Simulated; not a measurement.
# As2Se2Lu2, a composed functional: a self-consistent calculation at fixed positions

Program: an electronic-structure code (development build), plane waves with its own PAW datasets. The cell is a known structure type with other elements put in, at an estimated volume. It was generated, and needn't be a real material.

## Input

Lengths are in Å, energies in eV and positions fractional. Keys for the starting density, mixing and convergence are left out.

```yaml
crystal:
  lattice:
    - [0.0, 3.993311, 0.0]
    - [3.993311, 0.0, 0.0]
    - [1.996655, 1.996655, -8.308973]
  atoms:
    - { symbol: As, position: [0.5, 0.0, 0.0] }
    - { symbol: As, position: [0.0, 0.5, 0.0] }
    - { symbol: Se, position: [0.3122, 0.3122, 0.3756] }
    - { symbol: Se, position: [0.6878, 0.6878, 0.6244] }
    - { symbol: Lu, position: [0.1199, 0.1199, 0.7602] }
    - { symbol: Lu, position: [0.8801, 0.8801, 0.2398] }
kpoints:
  mp_grid: { grid: [5, 5, 2], shift: [0.5, 0.5, 0.5] }
magnetization:
  spin_polarized: false
scf:
  occupations: { method: fermi_dirac }
  lower_state_search: "off"
hamiltonian:
  pseudopotentials: { kind: paw }
  xc: { exchange: r2scan, correlation: pbe }
basis:
  ecutwfc: 500
```

## Result

- Free energy: -50174.3190 eV per cell, -8362.3865 eV per atom (its zero depends on the PAW datasets)
- Energy extrapolated to zero smearing: -50174.2703 eV per cell
- Valence electrons: 112
- k-points at the start of the run: 15
- Spin: not polarised

Electrons near each atom are the smooth valence density's integral over a sphere (radii in Å: As 1.40, Se 1.40, Lu 1.40). The spheres may overlap, only waves up to 11 Å⁻¹ are summed, and the values aren't ionic charges.

| Atom | Electrons |
|---|---|
| As 1 | 14.18 |
| As 2 | 14.18 |
| Se 3 | 15.01 |
| Se 4 | 15.01 |
| Lu 5 | 22.78 |
| Lu 6 | 22.78 |

Long-wave Fourier components of the smooth valence density, as its integral over the cell times exp(-iG·r), in electrons:

| h k l | d, Å | Re | Im |
|---|---|---|---|
| 0 0 1 | 8.309 | 9.66 | 0.00 |
| 0 0 2 | 4.154 | -15.6 | 0.00 |
| 0 1 0 | 3.883 | 18.8 | 0.00 |
| 0 1 1 | 3.883 | 18.8 | 0.00 |
| 1 0 0 | 3.883 | 18.8 | 0.00 |
| 1 0 1 | 3.883 | 18.8 | 0.00 |
| 0 1 2 | 3.239 | -1.49 | 0.00 |
| 0 1 -1 | 3.239 | -1.49 | 0.00 |
| 1 0 2 | 3.239 | -1.49 | 0.00 |
| 1 0 -1 | 3.239 | -1.49 | 0.00 |
| 1 1 1 | 2.824 | 34.5 | 0.00 |
| 1 -1 0 | 2.824 | 34.5 | 0.00 |
| 0 0 3 | 2.770 | 26.8 | 0.00 |
| 1 1 0 | 2.674 | -30.8 | 0.00 |

This state isn't known to be the ground state.
